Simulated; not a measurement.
# Bi4Au7, PBE: a self-consistent calculation at fixed positions

Program: an electronic-structure code (development build), plane waves with its own PAW datasets. The cell is a crystal's, with a point defect. It was generated, and needn't be a real material.

## Input

Lengths are in Å, energies in eV and positions fractional. Keys for the starting density, mixing and convergence are left out.

```yaml
crystal:
  lattice:
    - [-4.07041, 0.08087, 4.033227]
    - [4.094632, 0.046482, 4.05745]
    - [-0.034388, 8.114157, 0.127353]
  atoms:
    - { symbol: Bi, position: [0.980774, 0.995835, 0.003969] }
    - { symbol: Bi, position: [0.498474, 0.520683, 0.488453] }
    - { symbol: Bi, position: [0.006921, 0.490385, 0.269381] }
    - { symbol: Bi, position: [0.486352, 0.974609, 0.743159] }
    - { symbol: Au, position: [0.013149, 0.26826, 0.620977] }
    - { symbol: Au, position: [0.504139, 0.747203, 0.13924] }
    - { symbol: Au, position: [0.226074, 0.481217, 0.833929] }
    - { symbol: Au, position: [0.784627, 0.96785, 0.396129] }
    - { symbol: Au, position: [0.212827, 0.9899, 0.376187] }
    - { symbol: Au, position: [0.003524, 0.763583, 0.621728] }
    - { symbol: Au, position: [0.481018, 0.245452, 0.11159] }
kpoints:
  mp_grid: { grid: [3, 3, 3], shift: [0.5, 0.5, 0.5] }
magnetization:
  spin_polarized: false
scf:
  occupations: { method: fermi_dirac }
  lower_state_search: "off"
hamiltonian:
  pseudopotentials: { kind: paw }
  xc: pbe
basis:
  ecutwfc: 420
```

## Result

- Free energy: -141629.8376 eV per cell, -12875.4398 eV per atom (its zero depends on the PAW datasets)
- Energy extrapolated to zero smearing: -141629.7743 eV per cell
- Valence electrons: 193
- k-points at the start of the run: 14
- Spin: not polarised

Electrons near each atom are the smooth valence density's integral over a sphere (radii in Å: Bi 1.40, Au 1.40). The spheres may overlap, only waves up to 11 Å⁻¹ are summed, and the values aren't ionic charges.

| Atom | Electrons |
|---|---|
| Bi 1 | 12.62 |
| Bi 2 | 12.68 |
| Bi 3 | 12.66 |
| Bi 4 | 12.64 |
| Au 5 | 17.91 |
| Au 6 | 17.72 |
| Au 7 | 17.83 |
| Au 8 | 17.98 |
| Au 9 | 17.97 |
| Au 10 | 17.96 |
| Au 11 | 17.69 |

Long-wave Fourier components of the smooth valence density, as its integral over the cell times exp(-iG·r), in electrons:

| h k l | d, Å | Re | Im |
|---|---|---|---|
| 0 0 1 | 8.111 | -20.6 | -9.61 |
| 0 1 0 | 5.764 | 15.8 | 5.55 |
| 1 0 0 | 5.728 | 9.81 | -19.7 |
| 1 0 1 | 4.743 | -14.1 | 11.6 |
| 0 1 1 | 4.735 | -3.57 | -18.2 |
| 0 1 -1 | 4.662 | -10.8 | 4.03 |
| 1 0 -1 | 4.618 | -38.9 | -26.1 |
| 1 -1 0 | 4.082 | 10.2 | 17.6 |
| 0 0 2 | 4.056 | -1.74 | -13.8 |
| 1 1 0 | 4.044 | -2.79 | 12.1 |
| 1 1 1 | 3.665 | -16.0 | 2.93 |
| 1 -1 1 | 3.659 | -15.1 | -3.12 |
| 1 -1 -1 | 3.634 | 7.81 | 11.5 |
| 1 1 -1 | 3.574 | 7.88 | 15.1 |

This state isn't known to be the ground state.
